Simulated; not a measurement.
# MnO, CAM-B3LYP: a self-consistent calculation at fixed positions

Program: an electronic-structure code (development build), plane waves with its own PAW datasets. The cell is a known structure type with other elements put in, then strained and with its atoms displaced. It was generated, and needn't be a real material.

## Input

Lengths are in Å, energies in eV and positions fractional. Keys for the starting density, mixing and convergence are left out.

```yaml
crystal:
  lattice:
    - [-0.007894, 2.090735, 2.099276]
    - [2.033211, 0.003524, 2.087858]
    - [2.045488, 2.091594, -0.008754]
  atoms:
    - { symbol: Mn, position: [0.913575, 0.004127, 0.951422], spin: 4.5 }
    - { symbol: O, position: [0.583893, 0.382682, 0.54426] }
kpoints:
  mp_grid: { grid: [7, 7, 7], shift: [0, 0, 0] }
magnetization:
  spin_polarized: true
scf:
  occupations: { method: fermi_dirac }
hamiltonian:
  pseudopotentials: { kind: paw }
  xc: cam_b3lyp
basis:
  ecutwfc: 420
```

## Result

- Free energy: -4472.6261 eV per cell, -2236.3131 eV per atom (its zero depends on the PAW datasets)
- Energy extrapolated to zero smearing: -4472.6261 eV per cell
- Valence electrons: 21
- k-points at the start of the run: 172
- Spin: collinear
- Total spin moment of the cell: about 5.0 μB

Electrons near each atom are the smooth valence density's integral over a sphere (radii in Å: Mn 1.40, O 0.95). The spheres may overlap, only waves up to 11 Å⁻¹ are summed, and the values aren't ionic charges. The spin moments are the program's own, from other spheres that don't overlap.

| Atom | Electrons | Spin moment, μB |
|---|---|---|
| Mn 1 | 16.02 | 3.23 |
| O 2 | 6.15 | 0.32 |

Long-wave Fourier components of the smooth valence density, as its integral over the cell times exp(-iG·r), in electrons:

| h k l | d, Å | Re | Im |
|---|---|---|---|
| 0 0 1 | 2.406 | 4.86 | 3.76 |
| 1 0 0 | 2.405 | 4.36 | 6.59 |
| 1 1 1 | 2.393 | 2.26 | 6.82 |
| 0 1 0 | 2.387 | 6.10 | -2.81 |
| 1 1 0 | 2.098 | 10.2 | 4.65 |
| 1 0 1 | 2.089 | 7.56 | 3.59 |
| 0 1 1 | 2.043 | 10.4 | 3.58 |
| 2 1 1 | 1.481 | 2.55 | 4.07 |
| 0 1 -1 | 1.480 | 5.84 | -0.14 |
| 1 0 -1 | 1.471 | 6.71 | 0.77 |
| 1 1 2 | 1.462 | 3.83 | 3.99 |
| 1 -1 0 | 1.459 | 4.79 | 1.07 |
| 1 2 1 | 1.457 | 4.89 | 4.69 |
| 2 1 0 | 1.265 | 0.78 | 3.77 |

This state isn't known to be the ground state.
